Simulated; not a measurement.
# Br4Yb4O4Ni, PBEsol: a self-consistent calculation at fixed positions

Program: an electronic-structure code (development build), plane waves with its own PAW datasets. The cell is a crystal's, with a point defect. It was generated, and needn't be a real material.

## Input

Lengths are in Å, energies in eV and positions fractional. Keys for the starting density, mixing and convergence are left out.

```yaml
crystal:
  lattice:
    - [7.870474, -0.016644, 0.028636]
    - [-0.008322, 3.873051, 0.012473]
    - [0.031434, 0.027383, 8.645277]
  atoms:
    - { symbol: Br, position: [0.019286, 0.465962, 0.658363] }
    - { symbol: Br, position: [0.488949, 0.506599, 0.682951] }
    - { symbol: Br, position: [0.270657, 0.999917, 0.306008] }
    - { symbol: Br, position: [0.74801, 0.963077, 0.320324] }
    - { symbol: Yb, position: [0.013048, 0.466738, 0.131535], spin: 1.0 }
    - { symbol: Yb, position: [0.4866, 0.560353, 0.141219], spin: 1.0 }
    - { symbol: Yb, position: [0.251567, 0.044595, 0.830229], spin: 1.0 }
    - { symbol: Yb, position: [0.744768, 0.984744, 0.876098], spin: 1.0 }
    - { symbol: O, position: [0.996261, 0.985892, 0.016496] }
    - { symbol: O, position: [0.481447, 0.986914, 0.992837] }
    - { symbol: O, position: [0.247385, 0.487105, 0.008665] }
    - { symbol: O, position: [0.757915, 0.550056, 0.016857] }
    - { symbol: Ni, position: [0.779838, 0.552421, 0.535838], spin: 2.0 }
kpoints:
  mp_grid: { grid: [3, 5, 2], shift: [0.5, 0.5, 0.0] }
magnetization:
  spin_polarized: true
scf:
  occupations: { method: cold, width: 0.2513 }
hamiltonian:
  pseudopotentials: { kind: paw }
  xc: pbesol
basis:
  ecutwfc: 420
```

## Result

- Free energy: -73716.0750 eV per cell, -5670.4673 eV per atom (its zero depends on the PAW datasets)
- Energy extrapolated to zero smearing: -73716.2624 eV per cell
- Valence electrons: 166
- k-points at the start of the run: 16
- Spin: collinear
- Total spin moment of the cell: about 4.5 μB

Electrons near each atom are the smooth valence density's integral over a sphere (radii in Å: Br 1.40, Yb 1.40, O 0.95, Ni 1.38). The spheres may overlap, only waves up to 11 Å⁻¹ are summed, and the values aren't ionic charges. The spin moments are the program's own, from other spheres that don't overlap.

| Atom | Electrons | Spin moment, μB |
|---|---|---|
| Br 1 | 6.22 | 0.03 |
| Br 2 | 6.11 | 0.02 |
| Br 3 | 6.12 | 0.02 |
| Br 4 | 6.10 | 0.05 |
| Yb 5 | 22.22 | 0.76 |
| Yb 6 | 22.13 | 0.71 |
| Yb 7 | 21.97 | 0.62 |
| Yb 8 | 22.12 | 0.68 |
| O 9 | 5.66 | 0.19 |
| O 10 | 5.66 | 0.15 |
| O 11 | 5.65 | 0.20 |
| O 12 | 5.67 | 0.14 |
| Ni 13 | 17.44 | 0.82 |

Long-wave Fourier components of the smooth valence density, as its integral over the cell times exp(-iG·r), in electrons:

| h k l | d, Å | Re | Im |
|---|---|---|---|
| 0 0 1 | 8.645 | 52.3 | 3.43 |
| 1 0 0 | 7.870 | 1.72 | 11.4 |
| 1 0 1 | 5.841 | -4.29 | -13.5 |
| 1 0 -1 | 5.799 | -1.06 | -14.0 |
| 0 0 2 | 4.322 | 8.49 | -12.6 |
| 2 0 0 | 3.935 | -14.7 | 7.15 |
| 0 1 0 | 3.873 | -12.9 | 6.85 |
| 1 0 2 | 3.800 | 6.60 | 19.1 |
| 1 0 -2 | 3.777 | 6.56 | 28.9 |
| 2 0 1 | 3.591 | 14.9 | -48.5 |
| 2 0 -1 | 3.572 | 13.6 | 39.9 |
| 0 1 1 | 3.543 | 18.9 | 35.3 |
| 0 1 -1 | 3.526 | 6.90 | -39.5 |
| 1 -1 0 | 3.481 | 8.93 | 0.44 |

This state isn't known to be the ground state.
